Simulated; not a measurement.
# TlS4Cr2, a composed functional: a self-consistent calculation at fixed positions

Program: an electronic-structure code (development build), plane waves with its own PAW datasets. The cell is a crystal's, with a point defect. It was generated, and needn't be a real material.

## Input

Lengths are in Å, energies in eV and positions fractional. Keys for the starting density, mixing and convergence are left out.

```yaml
crystal:
  lattice:
    - [5.133383, 2.964339, 0.000124]
    - [-1.713079, 2.967718, 0.000467]
    - [1.710773, 0.98902, 7.076646]
  atoms:
    - { symbol: Tl, position: [0.838765, 0.000221, 0.496159] }
    - { symbol: S, position: [0.109827, 0.491447, 0.163911] }
    - { symbol: S, position: [0.614734, 0.989688, 0.162888] }
    - { symbol: Cr, position: [0.992298, 0.976831, 0.998253] }
    - { symbol: Cr, position: [0.504594, 0.467305, 0.9947] }
    - { symbol: S, position: [0.411877, 0.000747, 0.817893] }
    - { symbol: S, position: [0.889349, 0.495886, 0.838762] }
kpoints:
  mp_grid: { grid: [3, 5, 3], shift: [0.0, 0.0, 0.0] }
magnetization:
  spin_polarized: false
scf:
  occupations: { method: gaussian, width: 0.0123 }
  lower_state_search: "off"
hamiltonian:
  pseudopotentials: { kind: paw }
  xc: { exchange: { slater: 0.3, rpw86: 0.7 }, correlation: pbesol }
total_charge: -2
basis:
  ecutwfc: 420
```

## Result

- Free energy: -21732.9320 eV per cell, -3104.7046 eV per atom (its zero depends on the PAW datasets)
- Energy extrapolated to zero smearing: -21732.9313 eV per cell
- Valence electrons: 67
- k-points at the start of the run: 23
- Spin: not polarised

Electrons near each atom are the smooth valence density's integral over a sphere (radii in Å: Tl 1.40, S 1.32, Cr 1.40). The spheres may overlap, only waves up to 11 Å⁻¹ are summed, and the values aren't ionic charges.

| Atom | Electrons |
|---|---|
| Tl 1 | 11.35 |
| S 2 | 5.64 |
| S 3 | 5.67 |
| Cr 4 | 14.15 |
| Cr 5 | 14.13 |
| S 6 | 5.59 |
| S 7 | 5.73 |

Long-wave Fourier components of the smooth valence density, as its integral over the cell times exp(-iG·r), in electrons:

| h k l | d, Å | Re | Im |
|---|---|---|---|
| 0 0 1 | 7.077 | 24.7 | 0.55 |
| 1 0 0 | 5.709 | 5.32 | 10.7 |
| 1 0 1 | 5.176 | -5.15 | -8.18 |
| 1 0 -1 | 3.954 | -4.41 | -5.20 |
| 0 0 2 | 3.538 | 21.8 | 0.90 |
| 1 0 2 | 3.452 | 4.03 | 7.59 |
| 0 1 0 | 3.427 | 7.93 | -0.68 |
| 0 1 1 | 3.084 | -7.15 | -0.78 |
| 0 1 -1 | 3.084 | -7.46 | -0.39 |
| 1 1 0 | 2.938 | 13.6 | 9.24 |
| 1 -1 0 | 2.938 | 13.9 | 3.23 |
| 2 0 1 | 2.936 | 14.2 | -4.82 |
| 1 1 1 | 2.858 | 15.8 | -1.80 |
| 1 -1 1 | 2.857 | 16.5 | -8.34 |

This state isn't known to be the ground state.
